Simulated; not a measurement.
# O6B2Cl6P2, a composed functional: a self-consistent calculation at fixed positions

Program: an electronic-structure code (development build), plane waves with its own PAW datasets. The cell is a known structure type with other elements put in, at an estimated volume, with no exact symmetry. It was generated, and needn't be a real material.

## Input

Lengths are in Å, energies in eV and positions fractional. Keys for the starting density, mixing and convergence are left out.

```yaml
crystal:
  lattice:
    - [2.48128586, 4.27020683, 0.17797009]
    - [-2.71138223, 4.40305274, 0.15046845]
    - [0.06750856, 0.46547861, 12.59187776]
  atoms:
    - { symbol: O, position: [0.539563, 0.489043, 0.24767] }
    - { symbol: O, position: [0.492288, 0.036996, 0.747308] }
    - { symbol: O, position: [0.954485, 0.525927, 0.2502] }
    - { symbol: O, position: [0.502221, 0.479228, 0.747492] }
    - { symbol: O, position: [0.534964, 0.933121, 0.252611] }
    - { symbol: O, position: [0.044932, 0.486697, 0.748571] }
    - { symbol: B, position: [0.332833, 0.338142, 0.753767] }
    - { symbol: B, position: [0.67777, 0.652813, 0.258498] }
    - { symbol: Cl, position: [0.316909, 0.341948, 0.092379] }
    - { symbol: Cl, position: [0.674455, 0.669, 0.602562] }
    - { symbol: Cl, position: [0.337226, 0.306446, 0.398191] }
    - { symbol: Cl, position: [0.65684, 0.666443, 0.909595] }
    - { symbol: Cl, position: [0.003118, 0.994704, 0.254843] }
    - { symbol: Cl, position: [0.991729, 0.011134, 0.747018] }
    - { symbol: P, position: [0.996113, 0.027557, 0.002906] }
    - { symbol: P, position: [0.985257, 0.03383, 0.497316] }
kpoints:
  mp_grid: { grid: [4, 4, 2], shift: [0.0, 0.0, 0.5] }
magnetization:
  spin_polarized: false
scf:
  occupations: { method: fermi_dirac, width: 0.0116 }
  lower_state_search: "off"
hamiltonian:
  pseudopotentials: { kind: paw }
  xc: { exchange: r2scan, correlation: pbe }
basis:
  ecutwfc: 500
```

## Result

- Free energy: -11721.3595 eV per cell, -732.5850 eV per atom (its zero depends on the PAW datasets)
- Energy extrapolated to zero smearing: -11721.3561 eV per cell
- Valence electrons: 94
- k-points at the start of the run: 16
- Spin: not polarised

Electrons near each atom are the smooth valence density's integral over a sphere (radii in Å: O 0.95, B 1.15, Cl 1.28, P 1.39). The spheres may overlap, only waves up to 11 Å⁻¹ are summed, and the values aren't ionic charges.

| Atom | Electrons |
|---|---|
| O 1 | 5.68 |
| O 2 | 5.64 |
| O 3 | 5.85 |
| O 4 | 5.68 |
| O 5 | 5.75 |
| O 6 | 5.79 |
| B 7 | 6.00 |
| B 8 | 6.84 |
| Cl 9 | 5.94 |
| Cl 10 | 5.93 |
| Cl 11 | 5.94 |
| Cl 12 | 5.94 |
| Cl 13 | 5.87 |
| Cl 14 | 5.86 |
| P 15 | 3.37 |
| P 16 | 3.41 |

Long-wave Fourier components of the smooth valence density, as its integral over the cell times exp(-iG·r), in electrons:

| h k l | d, Å | Re | Im |
|---|---|---|---|
| 0 0 1 | 12.564 | -0.14 | -0.21 |
| 0 0 2 | 6.282 | -34.6 | -0.05 |
| 0 1 0 | 4.555 | -7.26 | -1.18 |
| 1 0 0 | 4.348 | -6.80 | 2.56 |
| 1 1 0 | 4.323 | -7.79 | -1.25 |
| 0 1 1 | 4.321 | -2.91 | 0.37 |
| 0 1 -1 | 4.245 | 0.12 | 0.45 |
| 0 0 3 | 4.188 | 3.37 | -0.25 |
| 1 1 1 | 4.186 | 1.70 | 0.44 |
| 1 0 1 | 4.173 | -1.65 | -1.27 |
| 1 0 -1 | 4.048 | 1.04 | -0.08 |
| 1 1 -1 | 3.997 | -0.52 | -0.61 |
| 0 1 2 | 3.737 | 5.35 | 0.21 |
| 1 1 2 | 3.693 | 4.05 | -0.81 |

This state isn't known to be the ground state.
